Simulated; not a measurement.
# P2S2Yb2, LDA +U: a self-consistent calculation at fixed positions

Program: an electronic-structure code (development build), plane waves with its own PAW datasets. The cell is a known structure type with other elements put in, at an estimated volume. It was generated, and needn't be a real material.

## Input

Lengths are in Å, energies in eV and positions fractional. Keys for the starting density, mixing and convergence are left out.

```yaml
crystal:
  lattice:
    - [3.875004, 0.0, 0.0]
    - [0.0, 3.875004, 0.0]
    - [0.0, 0.0, 8.027564]
  atoms:
    - { symbol: P, position: [0.0, 0.0, 0.0] }
    - { symbol: P, position: [0.5, 0.5, 0.0] }
    - { symbol: S, position: [0.5, 0.0, 0.6435] }
    - { symbol: S, position: [0.0, 0.5, 0.3565] }
    - { symbol: Yb, position: [0.5, 0.0, 0.261] }
    - { symbol: Yb, position: [0.0, 0.5, 0.739] }
kpoints:
  mp_grid: { grid: [5, 5, 3], shift: [0.5, 0.5, 0.5] }
magnetization:
  spin_polarized: true
  magnetic_field: 17.0
scf:
  occupations: { method: fermi_dirac, width: 0.013 }
hamiltonian:
  pseudopotentials: { kind: paw }
  xc: lda
  hubbard: { projectors: atomic, sites: [{ species: Yb, l: f, u_eff: 4.82 }] }
basis:
  ecutwfc: 420
```

## Result

- Free energy: -30317.6946 eV per cell, -5052.9491 eV per atom (its zero depends on the PAW datasets)
- Energy extrapolated to zero smearing: -30317.6934 eV per cell
- Valence electrons: 70
- k-points at the start of the run: 12
- Spin: collinear
- Total spin moment of the cell: about 0.7 μB

Electrons near each atom are the smooth valence density's integral over a sphere (radii in Å: P 1.39, S 1.32, Yb 1.40). The spheres may overlap, only waves up to 11 Å⁻¹ are summed, and the values aren't ionic charges. The spin moments are the program's own, from other spheres that don't overlap.

| Atom | Electrons | Spin moment, μB |
|---|---|---|
| P 1 | 4.31 | 0.09 |
| P 2 | 4.31 | 0.09 |
| S 3 | 5.21 | 0.07 |
| S 4 | 5.21 | 0.07 |
| Yb 5 | 22.17 | 0.12 |
| Yb 6 | 22.17 | 0.12 |

Long-wave Fourier components of the smooth valence density, as its integral over the cell times exp(-iG·r), in electrons:

| h k l | d, Å | Re | Im |
|---|---|---|---|
| 0 0 1 | 8.028 | -1.16 | 0.00 |
| 0 0 2 | 4.014 | -33.9 | 0.00 |
| 0 1 1 | 3.490 | 0.00 | -30.5 |
| 0 1 -1 | 3.490 | 0.00 | 30.5 |
| 1 0 1 | 3.490 | 0.00 | 30.5 |
| 1 0 -1 | 3.490 | 0.00 | -30.5 |
| 0 1 2 | 2.788 | 0.00 | -0.19 |
| 0 1 -2 | 2.788 | 0.00 | 0.19 |
| 1 0 2 | 2.788 | 0.00 | 0.19 |
| 1 0 -2 | 2.788 | 0.00 | -0.19 |
| 1 1 0 | 2.740 | -32.6 | 0.00 |
| 1 -1 0 | 2.740 | -32.6 | 0.00 |
| 0 0 3 | 2.676 | 12.4 | 0.00 |
| 1 1 1 | 2.593 | 6.76 | 0.00 |

This state isn't known to be the ground state.
